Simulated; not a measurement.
# LuFBr, r2SCANh: a self-consistent calculation at fixed positions

Program: an electronic-structure code (development build), plane waves with its own PAW datasets. The system is an isolated atom, molecule or cluster in a periodic box.

## Input

Lengths are in Å, energies in eV and positions fractional. Keys for the starting density, mixing and convergence are left out.

```yaml
crystal:
  lattice:
    - [14.495405, 0.0, 0.0]
    - [0.0, 14.495405, 0.0]
    - [0.0, 0.0, 14.495405]
  atoms:
    - { symbol: Lu, position: [0.5, 0.5, 0.5] }
    - { symbol: F, position: [0.5, 0.5, 0.673271881] }
    - { symbol: Br, position: [0.5, 0.5, 0.309239721] }
kpoints:
  mp_grid: { grid: [1, 1, 1], shift: [0, 0, 0] }
magnetization:
  spin_polarized: true
scf:
  occupations: { method: fermi_dirac }
hamiltonian:
  pseudopotentials: { kind: paw }
  xc: r2scanh
basis:
  ecutwfc: 500
```

## Result

- Free energy: -18344.1537 eV per cell, -6114.7179 eV per atom (its zero depends on the PAW datasets)
- Valence electrons: 39
- k-points at the start of the run: 1
- Spin: collinear
- Total spin moment of the cell: about -1.0 μB

Electrons near each atom are the smooth valence density's integral over a sphere (radii in Å: Lu 1.40, F 0.96, Br 1.40). The spheres may overlap, only waves up to 11 Å⁻¹ are summed, and the values aren't ionic charges. The spin moments are the program's own, from other spheres that don't overlap.

| Atom | Electrons | Spin moment, μB |
|---|---|---|
| Lu 1 | 22.48 | -0.18 |
| F 2 | 6.63 | 0.00 |
| Br 3 | 6.05 | -0.01 |

Long-wave Fourier components of the smooth valence density, as its integral over the cell times exp(-iG·r), in electrons:

| h k l | d, Å | Re | Im |
|---|---|---|---|
| 0 0 1 | 14.495 | -29.7 | -0.03 |
| 0 1 0 | 14.495 | -38.1 | 0.00 |
| 1 0 0 | 14.495 | -38.1 | 0.00 |
| 0 1 1 | 10.250 | 29.1 | -0.15 |
| 0 1 -1 | 10.250 | 29.1 | 0.15 |
| 1 0 1 | 10.250 | 29.1 | -0.15 |
| 1 0 -1 | 10.250 | 29.1 | 0.15 |
| 1 1 0 | 10.250 | 37.3 | 0.00 |
| 1 -1 0 | 10.250 | 37.3 | 0.00 |
| 1 1 1 | 8.369 | -28.5 | 0.32 |
| 1 1 -1 | 8.369 | -28.5 | -0.32 |
| 1 -1 1 | 8.369 | -28.5 | 0.32 |
| 1 -1 -1 | 8.369 | -28.5 | -0.32 |
| 0 0 2 | 7.248 | 13.7 | -1.43 |

This state isn't known to be the ground state.
